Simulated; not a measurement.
# Si2As2V, a composed functional +U: a self-consistent calculation at fixed positions

Program: an electronic-structure code (development build), plane waves with its own PAW datasets. The cell is a known structure type with other elements put in, then strained and with its atoms displaced. It was generated, and needn't be a real material.

## Input

Lengths are in Å, energies in eV and positions fractional. Keys for the starting density, mixing and convergence are left out.

```yaml
crystal:
  lattice:
    - [1.97677, 3.346343, 0.042486]
    - [-1.759607, 3.220963, -0.128566]
    - [0.290114, -2.294425, 7.88958]
  atoms:
    - { symbol: Si, position: [0.991836, 0.990623, 0.979544] }
    - { symbol: Si, position: [0.610875, 0.606828, 0.774388] }
    - { symbol: As, position: [0.349834, 0.38093, 0.160157] }
    - { symbol: As, position: [0.195315, 0.141364, 0.587181] }
    - { symbol: V, position: [0.792893, 0.779553, 0.380738] }
kpoints:
  mp_grid: { grid: [5, 6, 3], shift: [0.5, 0.0, 0.5] }
magnetization:
  spin_polarized: false
scf:
  occupations: { method: fermi_dirac }
  lower_state_search: "off"
hamiltonian:
  pseudopotentials: { kind: paw }
  xc: { exchange: r2scan, correlation: pbe }
  hubbard:
    projectors: all-electron-ortho-atomic
    sites: [{ species: V, l: d, u_eff: 2.73 }]
basis:
  ecutwfc: 500
```

## Result

- Free energy: -13918.5412 eV per cell, -2783.7082 eV per atom (its zero depends on the PAW datasets)
- Energy extrapolated to zero smearing: -13918.5071 eV per cell
- Valence electrons: 51
- k-points at the start of the run: 46
- Spin: not polarised

Electrons near each atom are the smooth valence density's integral over a sphere (radii in Å: Si 1.40, As 1.40, V 1.40). The spheres may overlap, only waves up to 11 Å⁻¹ are summed, and the values aren't ionic charges.

| Atom | Electrons |
|---|---|
| Si 1 | 3.16 |
| Si 2 | 3.15 |
| As 3 | 14.20 |
| As 4 | 14.24 |
| V 5 | 11.78 |

Eigenvalues of the Hubbard occupation matrices (for one spin):

- V 5 3d: 0.06 0.09 0.15 0.63 0.92

Long-wave Fourier components of the smooth valence density, as its integral over the cell times exp(-iG·r), in electrons:

| h k l | d, Å | Re | Im |
|---|---|---|---|
| 0 0 1 | 7.833 | -9.45 | -9.00 |
| 0 0 2 | 3.917 | 1.09 | -10.2 |
| 1 0 0 | 3.332 | 0.03 | -9.38 |
| 1 1 -1 | 3.260 | -6.44 | 6.51 |
| 1 0 -1 | 3.151 | -9.81 | -6.68 |
| 1 1 0 | 3.131 | -12.8 | 4.24 |
| 0 1 -1 | 3.110 | -13.0 | -10.8 |
| 0 1 0 | 3.078 | 0.78 | -5.86 |
| 1 0 1 | 2.987 | -4.01 | 2.69 |
| 1 1 -2 | 2.901 | 0.36 | -5.49 |
| 0 1 -2 | 2.733 | 27.0 | -2.83 |
| 0 1 1 | 2.669 | -6.09 | 4.89 |
| 1 1 1 | 2.650 | 23.7 | 12.4 |
| 1 0 -2 | 2.636 | 26.7 | -4.75 |

This state isn't known to be the ground state.
